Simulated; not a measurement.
# NCu3, RPBE with spin-orbit coupling: a self-consistent calculation at fixed positions

Program: an electronic-structure code (development build), plane waves with its own PAW datasets. The cell is strained, with displaced atoms. It was generated, and needn't be a real material.

## Input

Lengths are in Å, energies in eV and positions fractional. Keys for the starting density, mixing and convergence are left out.

```yaml
crystal:
  lattice:
    - [3.907238, 0.017804, -0.038129]
    - [0.017804, 3.831977, -0.062046]
    - [-0.038129, -0.062046, 4.028982]
  atoms:
    - { symbol: "N", position: [0.013738, 0.982919, 0.996569] }
    - { symbol: Cu, position: [0.510684, 0.963627, 0.995451], spin: 1, spin_axis: [-0.00946, -0.0154, 0.99984] }
    - { symbol: Cu, position: [0.005856, 0.511304, 0.956982], spin: 1, spin_axis: [-0.00946, -0.0154, 0.99984] }
    - { symbol: Cu, position: [0.002915, 0.972174, 0.536648], spin: 1, spin_axis: [-0.00946, -0.0154, 0.99984] }
kpoints:
  mp_grid: { grid: [5, 5, 5], shift: [0.5, 0.5, 0.0] }
magnetization:
  noncollinear: true
  spin_orbit: true
scf:
  occupations: { method: fermi_dirac }
hamiltonian:
  pseudopotentials: { kind: paw_fr }
  xc: rpbe
basis:
  ecutwfc: 420
```

## Result

- Free energy: -20276.1743 eV per cell, -5069.0436 eV per atom (its zero depends on the PAW datasets)
- Energy extrapolated to zero smearing: -20276.1729 eV per cell
- Valence electrons: 62
- k-points at the start of the run: 125
- Spin: spinor wavefunctions, with every site's spin moment under 0.01 μB

Electrons near each atom are the smooth valence density's integral over a sphere (radii in Å: N 1.02, Cu 1.40). The spheres may overlap, only waves up to 11 Å⁻¹ are summed, and the values aren't ionic charges.

| Atom | Electrons |
|---|---|
| N 1 | 5.03 |
| Cu 2 | 18.78 |
| Cu 3 | 19.02 |
| Cu 4 | 18.77 |

Long-wave Fourier components of the smooth valence density, as its integral over the cell times exp(-iG·r), in electrons:

| h k l | d, Å | Re | Im |
|---|---|---|---|
| 0 0 1 | 4.027 | 20.0 | 8.60 |
| 1 0 0 | 3.907 | 20.0 | -0.14 |
| 0 1 0 | 3.830 | 19.2 | 7.96 |
| 1 0 -1 | 2.831 | -11.3 | -6.27 |
| 0 1 -1 | 2.820 | -9.23 | 2.25 |
| 1 0 1 | 2.778 | -10.8 | 7.04 |
| 1 1 0 | 2.747 | -10.7 | 1.50 |
| 0 1 1 | 2.733 | -11.0 | 1.97 |
| 1 -1 0 | 2.723 | -10.5 | 0.30 |
| 1 1 -1 | 2.308 | -33.4 | -1.78 |
| 1 -1 1 | 2.265 | -32.8 | 4.25 |
| 1 -1 -1 | 2.246 | -33.8 | 5.87 |
| 1 1 1 | 2.232 | -34.2 | -3.32 |
| 0 0 2 | 2.013 | 33.6 | 1.47 |

This state isn't known to be the ground state.
